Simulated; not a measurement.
# NiO, r2SCAN +U: a self-consistent calculation at fixed positions

Program: an electronic-structure code (development build), plane waves with its own PAW datasets. The cell is a known structure type with other elements put in, at an estimated volume. It was generated, and needn't be a real material.

## Input

Lengths are in Å, energies in eV and positions fractional. Keys for the starting density, mixing and convergence are left out.

```yaml
crystal:
  lattice:
    - [0.0, 2.05040849, 2.05040849]
    - [2.05040849, 0.0, 2.05040849]
    - [2.05040849, 2.05040849, 0.0]
  atoms:
    - { symbol: Ni, position: [0.0, 0.0, 0.0], spin: 2.0 }
    - { symbol: O, position: [0.5, 0.5, 0.5] }
kpoints:
  mp_grid: { grid: [7, 7, 7], shift: [0.0, 0.0, 0.0] }
magnetization:
  spin_polarized: true
scf:
  occupations: { method: fermi_dirac }
hamiltonian:
  pseudopotentials: { kind: paw }
  xc: r2scan
  hubbard:
    sites: [{ species: Ni, l: d, u_eff: 2.8 }]
    projectors: all-electron-ortho-atomic
basis:
  ecutwfc: 500
```

## Result

- Free energy: -6412.9874 eV per cell, -3206.4937 eV per atom (its zero depends on the PAW datasets)
- Energy extrapolated to zero smearing: -6412.9874 eV per cell
- Valence electrons: 24
- k-points at the start of the run: 20
- Spin: collinear
- Total spin moment of the cell: about 2.0 μB

Electrons near each atom are the smooth valence density's integral over a sphere (radii in Å: Ni 1.38, O 0.95). The spheres may overlap, only waves up to 11 Å⁻¹ are summed, and the values aren't ionic charges. The spin moments are the program's own, from other spheres that don't overlap.

| Atom | Electrons | Spin moment, μB |
|---|---|---|
| Ni 1 | 17.83 | 1.71 |
| O 2 | 5.80 | 0.23 |

Eigenvalues of the Hubbard occupation matrices (spin up; spin down):

- Ni 1 3d: 1.00 1.00 1.00 1.00 1.00; 0.14 0.14 1.00 1.00 1.00

Long-wave Fourier components of the smooth valence density, as its integral over the cell times exp(-iG·r), in electrons:

| h k l | d, Å | Re | Im |
|---|---|---|---|
| 0 0 1 | 2.368 | 8.12 | 0.00 |
| 0 1 0 | 2.368 | 8.12 | 0.00 |
| 1 0 0 | 2.368 | 8.12 | 0.00 |
| 1 1 1 | 2.368 | 8.12 | 0.00 |
| 0 1 1 | 2.050 | 13.9 | 0.00 |
| 1 0 1 | 2.050 | 13.9 | 0.00 |
| 1 1 0 | 2.050 | 13.9 | 0.00 |
| 0 1 -1 | 1.450 | 9.23 | 0.00 |
| 1 0 -1 | 1.450 | 9.23 | 0.00 |
| 1 1 2 | 1.450 | 9.23 | 0.00 |
| 1 -1 0 | 1.450 | 9.23 | 0.00 |
| 1 2 1 | 1.450 | 9.23 | 0.00 |
| 2 1 1 | 1.450 | 9.23 | 0.00 |
| 0 1 2 | 1.236 | 4.89 | 0.00 |

This state isn't known to be the ground state.
